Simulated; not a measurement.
# Bi2O2Cl2, PBE: a self-consistent calculation at fixed positions

Program: an electronic-structure code (development build), plane waves with its own PAW datasets. The cell is strained, with displaced atoms. It was generated, and needn't be a real material.

## Input

Lengths are in Å, energies in eV and positions fractional. Keys for the starting density, mixing and convergence are left out.

```yaml
crystal:
  lattice:
    - [3.884841, 0.005026, -0.103286]
    - [0.005026, 3.793875, 0.103932]
    - [-0.19561, 0.196832, 7.232836]
  atoms:
    - { symbol: Bi, position: [0.015559, 0.485518, 0.189113] }
    - { symbol: Bi, position: [0.483479, 0.955042, 0.830212] }
    - { symbol: O, position: [0.999786, 0.018897, 0.011313] }
    - { symbol: O, position: [0.484475, 0.531086, 0.011396] }
    - { symbol: Cl, position: [0.980871, 0.541867, 0.659628] }
    - { symbol: Cl, position: [0.519378, 0.983919, 0.367102] }
kpoints:
  mp_grid: { grid: [5, 5, 3], shift: [0.5, 0.5, 0.0] }
magnetization:
  spin_polarized: false
scf:
  occupations: { method: fermi_dirac }
  lower_state_search: "off"
hamiltonian:
  pseudopotentials: { kind: paw }
  xc: pbe
basis:
  ecutwfc: 420
```

## Result

- Free energy: -28088.8268 eV per cell, -4681.4711 eV per atom (its zero depends on the PAW datasets)
- Energy extrapolated to zero smearing: -28088.8268 eV per cell
- Valence electrons: 56
- k-points at the start of the run: 38
- Spin: not polarised

Electrons near each atom are the smooth valence density's integral over a sphere (radii in Å: Bi 1.40, O 0.95, Cl 1.28). The spheres may overlap, only waves up to 11 Å⁻¹ are summed, and the values aren't ionic charges.

| Atom | Electrons |
|---|---|
| Bi 1 | 12.64 |
| Bi 2 | 12.77 |
| O 3 | 5.67 |
| O 4 | 5.73 |
| Cl 5 | 6.25 |
| Cl 6 | 6.24 |

Long-wave Fourier components of the smooth valence density, as its integral over the cell times exp(-iG·r), in electrons:

| h k l | d, Å | Re | Im |
|---|---|---|---|
| 0 0 1 | 7.217 | 15.0 | -0.86 |
| 1 0 0 | 3.881 | 0.02 | -1.33 |
| 0 1 0 | 3.790 | -0.10 | 3.79 |
| 0 0 2 | 3.608 | -4.14 | 0.41 |
| 1 0 -1 | 3.497 | -0.33 | 7.63 |
| 0 1 1 | 3.433 | -3.18 | 9.59 |
| 1 0 1 | 3.344 | -0.45 | -11.0 |
| 0 1 -1 | 3.282 | 3.54 | -8.55 |
| 1 1 0 | 2.718 | -11.2 | -2.96 |
| 1 0 -2 | 2.716 | -2.32 | 16.7 |
| 1 -1 0 | 2.705 | -11.3 | 3.75 |
| 0 1 2 | 2.688 | 0.82 | 15.3 |
| 1 -1 -1 | 2.599 | 3.93 | 3.26 |
| 1 0 2 | 2.575 | -2.04 | -14.9 |

This state isn't known to be the ground state.
